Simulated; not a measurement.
# Cu4Sc4O8, PBE +U: a self-consistent calculation at fixed positions

Program: an electronic-structure code (development build), plane waves with its own PAW datasets. The cell matches entry 4000156 of the Crystallography Open Database, at 1.000 times its volume per atom.

## Input

Lengths are in Å, energies in eV and positions fractional. Keys for the starting density, mixing and convergence are left out.

```yaml
crystal:
  lattice:
    - [1.60739327, 2.78409155, 0.0]
    - [4.82217981, -2.78409155, 0.0]
    - [0.0, 0.0, 11.38636071]
  atoms:
    - { symbol: Cu, position: [0.0, 0.3333, 0.25] }
    - { symbol: Cu, position: [0.5, 0.8333, 0.25] }
    - { symbol: Cu, position: [0.49995, 0.16665, 0.75] }
    - { symbol: Cu, position: [0.99995, 0.66665, 0.75] }
    - { symbol: Sc, position: [0.0, 0.0, 0.5] }
    - { symbol: Sc, position: [0.5, 0.5, 0.5] }
    - { symbol: Sc, position: [0.0, 0.0, 0.0] }
    - { symbol: Sc, position: [0.5, 0.5, 0.0] }
    - { symbol: O, position: [0.0, 0.3333, 0.08928] }
    - { symbol: O, position: [0.5, 0.8333, 0.08928] }
    - { symbol: O, position: [0.49995, 0.16665, 0.58928] }
    - { symbol: O, position: [0.99995, 0.66665, 0.58928] }
    - { symbol: O, position: [0.0, 0.3333, 0.41072] }
    - { symbol: O, position: [0.5, 0.8333, 0.41072] }
    - { symbol: O, position: [5.0e-05, 0.66665, 0.91072] }
    - { symbol: O, position: [0.50005, 0.16665, 0.91072] }
kpoints:
  mp_grid: { grid: [6, 3, 2], shift: [0.5, 0.5, 0.5] }
magnetization:
  spin_polarized: true
scf:
  occupations: { method: fermi_dirac, width: 0.0764 }
hamiltonian:
  pseudopotentials: { kind: paw }
  xc: pbe
  hubbard:
    projectors: all-electron-ortho-atomic
    sites: [{ species: Cu, l: d, u_eff: 3.55 }]
basis:
  ecutwfc: 420
```

## Result

- Free energy: -39599.5397 eV per cell, -2474.9712 eV per atom (its zero depends on the PAW datasets)
- Energy extrapolated to zero smearing: -39599.5397 eV per cell
- Valence electrons: 168
- k-points at the start of the run: 18
- Spin: collinear, with every site's spin moment under 0.01 μB

Electrons near each atom are the smooth valence density's integral over a sphere (radii in Å: Cu 1.40, Sc 1.40, O 0.95). The spheres may overlap, only waves up to 11 Å⁻¹ are summed, and the values aren't ionic charges.

| Atom | Electrons |
|---|---|
| Cu 1 | 19.03 |
| Cu 2 | 19.03 |
| Cu 3 | 19.03 |
| Cu 4 | 19.03 |
| Sc 5 | 9.98 |
| Sc 6 | 9.98 |
| Sc 7 | 9.98 |
| Sc 8 | 9.98 |
| O 9 | 5.78 |
| O 10 | 5.78 |
| O 11 | 5.78 |
| O 12 | 5.78 |
| O 13 | 5.78 |
| O 14 | 5.78 |
| O 15 | 5.78 |
| O 16 | 5.78 |

Long-wave Fourier components of the smooth valence density, as its integral over the cell times exp(-iG·r), in electrons:

| h k l | d, Å | Re | Im |
|---|---|---|---|
| 0 0 2 | 5.693 | -14.2 | 0.00 |
| 0 0 4 | 2.847 | 59.6 | 0.00 |
| 1 -1 0 | 2.784 | -21.7 | 0.00 |
| 0 2 0 | 2.784 | -21.7 | -0.01 |
| 1 1 0 | 2.784 | -21.7 | -0.01 |
| 1 -1 1 | 2.704 | 63.3 | 0.00 |
| 1 -1 -1 | 2.704 | -63.4 | 0.00 |
| 1 1 1 | 2.704 | -63.3 | -0.02 |
| 1 1 -1 | 2.704 | 63.3 | 0.02 |
| 0 2 1 | 2.704 | 63.3 | 0.02 |
| 0 2 -1 | 2.704 | -63.3 | -0.02 |
| 1 -1 2 | 2.501 | 41.0 | 0.00 |
| 1 -1 -2 | 2.501 | 41.0 | 0.00 |
| 1 1 2 | 2.501 | 41.0 | 0.01 |

This state isn't known to be the ground state.
